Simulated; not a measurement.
# CoHo3C4, r2SCAN: a self-consistent calculation at fixed positions

Program: an electronic-structure code (development build), plane waves with its own PAW datasets. The cell is a known structure type with other elements put in, then strained and with its atoms displaced. It was generated, and needn't be a real material.

## Input

Lengths are in Å, energies in eV and positions fractional. Keys for the starting density, mixing and convergence are left out.

```yaml
crystal:
  lattice:
    - [-0.007979, 4.753453, -0.005294]
    - [3.691404, -0.006191, 0.000474]
    - [1.840876, 2.38089, -6.497853]
  atoms:
    - { symbol: Co, position: [0.960243, 0.546031, 0.000818] }
    - { symbol: Ho, position: [0.520813, 0.986335, 0.014515] }
    - { symbol: Ho, position: [0.839406, 0.839632, 0.384278] }
    - { symbol: Ho, position: [0.192164, 0.157213, 0.60163] }
    - { symbol: C, position: [0.424175, 0.608839, 0.757947] }
    - { symbol: C, position: [0.774203, 0.680153, 0.770314] }
    - { symbol: C, position: [0.517649, 0.41208, 0.250649] }
    - { symbol: C, position: [0.249843, 0.374655, 0.277778] }
kpoints:
  mp_grid: { grid: [4, 5, 3], shift: [0.0, 0.5, 0.5] }
magnetization:
  spin_polarized: false
scf:
  occupations: { method: fermi_dirac }
  lower_state_search: standard
hamiltonian:
  pseudopotentials: { kind: paw }
  xc: r2scan
basis:
  ecutwfc: 500
```

## Result

- Free energy: -40121.0411 eV per cell, -5015.1301 eV per atom (its zero depends on the PAW datasets)
- Energy extrapolated to zero smearing: -40120.5318 eV per cell
- Valence electrons: 96
- k-points at the start of the run: 31
- Spin: not polarised

Electrons near each atom are the smooth valence density's integral over a sphere (radii in Å: Co 1.39, Ho 1.40, C 1.06). The spheres may overlap, only waves up to 11 Å⁻¹ are summed, and the values aren't ionic charges.

| Atom | Electrons |
|---|---|
| Co 1 | 16.73 |
| Ho 2 | 19.16 |
| Ho 3 | 19.03 |
| Ho 4 | 19.20 |
| C 5 | 3.63 |
| C 6 | 3.75 |
| C 7 | 4.52 |
| C 8 | 4.55 |

Long-wave Fourier components of the smooth valence density, as its integral over the cell times exp(-iG·r), in electrons:

| h k l | d, Å | Re | Im |
|---|---|---|---|
| 0 0 1 | 6.495 | 5.50 | -2.95 |
| 1 0 1 | 4.467 | 0.79 | 8.57 |
| 1 0 0 | 4.461 | 7.09 | 3.20 |
| 0 1 0 | 3.551 | 10.6 | 6.15 |
| 0 1 1 | 3.551 | -2.26 | 5.89 |
| 0 0 2 | 3.248 | 23.0 | -0.46 |
| 1 0 2 | 3.205 | -18.3 | 8.45 |
| 1 0 -1 | 3.198 | -23.6 | 7.66 |
| 1 -1 0 | 2.920 | 9.17 | -5.37 |
| 1 1 1 | 2.911 | 3.15 | 0.38 |
| 0 1 -1 | 2.810 | -17.2 | 6.24 |
| 0 1 2 | 2.809 | -11.0 | -1.02 |
| 1 -1 1 | 2.665 | -40.0 | -2.14 |
| 1 -1 -1 | 2.662 | -42.6 | -1.01 |

This state isn't known to be the ground state.
